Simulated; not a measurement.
# Li8Sn4Cu4, PBE: a self-consistent calculation at fixed positions

Program: an electronic-structure code (development build), plane waves with its own PAW datasets. The cell is a slab in vacuum. It was generated, and needn't be a real material.

## Input

Lengths are in Å, energies in eV and positions fractional. Keys for the starting density, mixing and convergence are left out.

```yaml
crystal:
  lattice:
    - [4.372299, 0.0, 0.0]
    - [-2.146475, 3.665487, 0.0]
    - [0.0, 0.0, 21.626144]
  atoms:
    - { symbol: Li, position: [0.569447, 0.468863, 0.015116] }
    - { symbol: Li, position: [0.873541, 0.085916, 0.178589] }
    - { symbol: Li, position: [0.23212, 0.802606, 0.340168] }
    - { symbol: Li, position: [0.628122, 0.481251, 0.493276] }
    - { symbol: Sn, position: [0.213757, 0.773906, 0.100882] }
    - { symbol: Sn, position: [0.590477, 0.46383, 0.254192] }
    - { symbol: Sn, position: [0.942848, 0.142599, 0.417545] }
    - { symbol: Sn, position: [0.243695, 0.83217, 0.572132] }
    - { symbol: Cu, position: [0.859736, 0.135551, 0.057169] }
    - { symbol: Cu, position: [0.212898, 0.790581, 0.214552] }
    - { symbol: Cu, position: [0.592942, 0.43019, 0.377683] }
    - { symbol: Cu, position: [0.932985, 0.14142, 0.540216] }
    - { symbol: Li, position: [0.57106, 0.471302, 0.140588] }
    - { symbol: Li, position: [0.962633, 0.160774, 0.297676] }
    - { symbol: Li, position: [0.249869, 0.794985, 0.462589] }
    - { symbol: Li, position: [0.602602, 0.460209, 0.617772] }
kpoints:
  mp_grid: { grid: [5, 5, 1], shift: [0.0, 0.5, 0.0] }
magnetization:
  spin_polarized: false
scf:
  occupations: { method: fermi_dirac }
  lower_state_search: "off"
hamiltonian:
  pseudopotentials: { kind: paw }
  xc: pbe
basis:
  ecutwfc: 420
```

## Result

- Free energy: -52237.2149 eV per cell, -3264.8259 eV per atom (its zero depends on the PAW datasets)
- Energy extrapolated to zero smearing: -52237.1398 eV per cell
- Valence electrons: 156
- k-points at the start of the run: 13
- Spin: not polarised

Electrons near each atom are the smooth valence density's integral over a sphere (radii in Å: Li 1.40, Sn 1.40, Cu 1.40). The spheres may overlap, only waves up to 11 Å⁻¹ are summed, and the values aren't ionic charges.

| Atom | Electrons |
|---|---|
| Li 1 | 2.60 |
| Li 2 | 3.03 |
| Li 3 | 2.96 |
| Li 4 | 3.03 |
| Sn 5 | 12.50 |
| Sn 6 | 12.53 |
| Sn 7 | 12.50 |
| Sn 8 | 12.52 |
| Cu 9 | 18.52 |
| Cu 10 | 18.78 |
| Cu 11 | 18.69 |
| Cu 12 | 18.69 |
| Li 13 | 3.15 |
| Li 14 | 3.06 |
| Li 15 | 3.18 |
| Li 16 | 2.71 |

Long-wave Fourier components of the smooth valence density, as its integral over the cell times exp(-iG·r), in electrons:

| h k l | d, Å | Re | Im |
|---|---|---|---|
| 0 0 1 | 21.626 | -28.1 | -65.7 |
| 0 0 2 | 10.813 | 22.3 | -24.4 |
| 0 0 3 | 7.209 | -10.4 | -2.41 |
| 0 0 4 | 5.407 | -0.99 | -26.1 |
| 0 0 5 | 4.325 | 21.6 | -3.85 |
| 1 0 0 | 3.773 | 15.5 | 3.81 |
| 1 -1 0 | 3.737 | -8.59 | 0.39 |
| 1 0 1 | 3.717 | -2.04 | 1.60 |
| 1 0 -1 | 3.717 | 0.23 | -9.23 |
| 1 -1 1 | 3.683 | -29.0 | 7.72 |
| 1 -1 -1 | 3.683 | -0.05 | 0.52 |
| 0 1 0 | 3.666 | 8.98 | -7.75 |
| 0 1 1 | 3.614 | 7.73 | 22.2 |
| 0 1 -1 | 3.614 | -1.64 | 2.93 |

This state isn't known to be the ground state.
